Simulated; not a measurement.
# Fe2C2S6, a composed functional: a self-consistent calculation at fixed positions

Program: an electronic-structure code (development build), plane waves with its own PAW datasets. The cell is a known structure type with other elements put in, then strained and with its atoms displaced. It was generated, and needn't be a real material.

## Input

Lengths are in Å, energies in eV and positions fractional. Keys for the starting density, mixing and convergence are left out.

```yaml
crystal:
  lattice:
    - [5.763769, 0.004393, -0.011737]
    - [-2.87808, 4.986923, 0.005138]
    - [-2.892036, 1.660018, 5.605047]
  atoms:
    - { symbol: Fe, position: [0.0523, 0.00399, 0.041278] }
    - { symbol: Fe, position: [0.474117, 0.510153, 0.474837] }
    - { symbol: C, position: [0.239762, 0.760797, 0.737262] }
    - { symbol: C, position: [0.726741, 0.281977, 0.216983] }
    - { symbol: S, position: [0.554801, 0.728383, 0.777634] }
    - { symbol: S, position: [0.247191, 0.033717, 0.768227] }
    - { symbol: S, position: [0.961518, 0.465348, 0.731347] }
    - { symbol: S, position: [0.441876, 0.256619, 0.248662] }
    - { symbol: S, position: [0.757849, 0.969135, 0.228688] }
    - { symbol: S, position: [0.05883, 0.559446, 0.250674] }
kpoints:
  mp_grid: { grid: [2, 2, 2], shift: [0, 0, 0] }
magnetization:
  spin_polarized: false
scf:
  occupations: { method: fermi_dirac, width: 0.1372 }
hamiltonian:
  pseudopotentials: { kind: paw }
  xc: { exchange: pbe, correlation: pbe, exx: { coeff: 0.186 } }
basis:
  ecutwfc: 420
```

## Result

The hybrid ran on the mesh above. Its free energy and density were then corrected to a 4×4×3 mesh, by adding the change that a PBE run showed between the two meshes.

- Free energy: -14872.2504 eV per cell, -1487.2250 eV per atom (its zero depends on the PAW datasets)
- Valence electrons: 76
- k-points at the start of the run: 8
- Spin: not polarised

Electrons near each atom are the smooth valence density's integral over a sphere (radii in Å: Fe 1.40, C 1.06, S 1.32). The spheres may overlap, only waves up to 11 Å⁻¹ are summed, and the values aren't ionic charges.

| Atom | Electrons |
|---|---|
| Fe 1 | 15.73 |
| Fe 2 | 15.44 |
| C 3 | 4.31 |
| C 4 | 4.06 |
| S 5 | 5.43 |
| S 6 | 5.71 |
| S 7 | 5.64 |
| S 8 | 5.79 |
| S 9 | 5.41 |
| S 10 | 5.63 |

Long-wave Fourier components of the smooth valence density, as its integral over the cell times exp(-iG·r), in electrons:

| h k l | d, Å | Re | Im |
|---|---|---|---|
| 0 0 1 | 5.599 | 1.55 | -5.89 |
| 1 -1 -1 | 4.786 | 0.73 | -1.06 |
| 0 1 0 | 4.783 | -0.86 | 1.18 |
| 1 0 0 | 4.782 | -0.39 | -7.33 |
| 1 0 -1 | 4.300 | 16.8 | -0.47 |
| 0 1 1 | 4.289 | 17.5 | -2.34 |
| 1 -1 0 | 4.282 | 17.3 | -2.56 |
| 1 -1 -2 | 3.218 | 29.5 | 0.64 |
| 0 1 -1 | 3.213 | 31.2 | -0.20 |
| 1 0 1 | 3.208 | 26.6 | -1.59 |
| 1 1 0 | 2.883 | 19.8 | -2.31 |
| 2 -1 -1 | 2.882 | 18.7 | -0.72 |
| 1 -2 -1 | 2.879 | 18.6 | 2.16 |
| 0 0 2 | 2.800 | 2.90 | -3.09 |

This state isn't known to be the ground state.
